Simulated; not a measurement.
# K4Zn4Sb4, PBE: a self-consistent calculation at fixed positions

Program: an electronic-structure code (development build), plane waves with its own PAW datasets. The cell is a slab in vacuum. It was generated, and needn't be a real material.

## Input

Lengths are in Å, energies in eV and positions fractional. Keys for the starting density, mixing and convergence are left out.

```yaml
crystal:
  lattice:
    - [4.406917, 0.0, 0.0]
    - [-0.102059, 10.423395, 0.0]
    - [0.0, 0.0, 17.961264]
  atoms:
    - { symbol: K, position: [0.593396, 0.017126, 0.19262] }
    - { symbol: K, position: [0.089399, 0.030429, 0.402629] }
    - { symbol: K, position: [0.579606, 0.531844, 0.19617] }
    - { symbol: K, position: [0.060996, 0.544388, 0.403472] }
    - { symbol: Zn, position: [0.067439, 0.268805, 0.112182] }
    - { symbol: Zn, position: [0.595318, 0.287148, 0.344343] }
    - { symbol: Zn, position: [0.574134, 0.748186, 0.045159] }
    - { symbol: Zn, position: [0.0899, 0.771193, 0.250768] }
    - { symbol: Sb, position: [0.083494, 0.770452, 0.120727] }
    - { symbol: Sb, position: [0.573405, 0.77669, 0.33774] }
    - { symbol: Sb, position: [0.56013, 0.253172, 0.041809] }
    - { symbol: Sb, position: [0.086407, 0.273227, 0.260382] }
kpoints:
  mp_grid: { grid: [4, 2, 1], shift: [0.5, 0.0, 0.0] }
magnetization:
  spin_polarized: false
scf:
  occupations: { method: fermi_dirac }
  lower_state_search: "off"
hamiltonian:
  pseudopotentials: { kind: paw }
  xc: pbe
basis:
  ecutwfc: 420
```

## Result

- Free energy: -45365.7928 eV per cell, -3780.4827 eV per atom (its zero depends on the PAW datasets)
- Energy extrapolated to zero smearing: -45365.7022 eV per cell
- Valence electrons: 144
- k-points at the start of the run: 4
- Spin: not polarised

Electrons near each atom are the smooth valence density's integral over a sphere (radii in Å: K 1.40, Zn 1.40, Sb 1.40). The spheres may overlap, only waves up to 11 Å⁻¹ are summed, and the values aren't ionic charges.

| Atom | Electrons |
|---|---|
| K 1 | 7.84 |
| K 2 | 7.82 |
| K 3 | 7.84 |
| K 4 | 7.82 |
| Zn 5 | 11.29 |
| Zn 6 | 11.10 |
| Zn 7 | 11.05 |
| Zn 8 | 11.39 |
| Sb 9 | 13.30 |
| Sb 10 | 13.14 |
| Sb 11 | 13.09 |
| Sb 12 | 13.16 |

Long-wave Fourier components of the smooth valence density, as the integral over the cell of the density times exp(-iG·r), in electrons:

| h k l | d, Å | Re | Im |
|---|---|---|---|
| 0 0 1 | 17.961 | 21.8 | -101 |
| 0 1 0 | 10.423 | -0.50 | 1.49 |
| 0 1 1 | 9.015 | 3.34 | -1.57 |
| 0 1 -1 | 9.015 | -2.62 | -2.14 |
| 0 0 2 | 8.981 | -18.7 | -8.32 |
| 0 1 2 | 6.804 | 1.32 | -4.46 |
| 0 1 -2 | 6.804 | -1.17 | -2.48 |
| 0 0 3 | 5.987 | 19.5 | -23.3 |
| 0 2 0 | 5.212 | -62.0 | 10.4 |
| 0 1 3 | 5.192 | -1.05 | -5.25 |
| 0 1 -3 | 5.192 | -1.82 | -4.45 |
| 0 2 1 | 5.005 | -21.3 | 43.3 |
| 0 2 -1 | 5.005 | -40.8 | -37.3 |
| 0 2 2 | 4.508 | 3.13 | 7.72 |

This state isn't known to be the ground state.
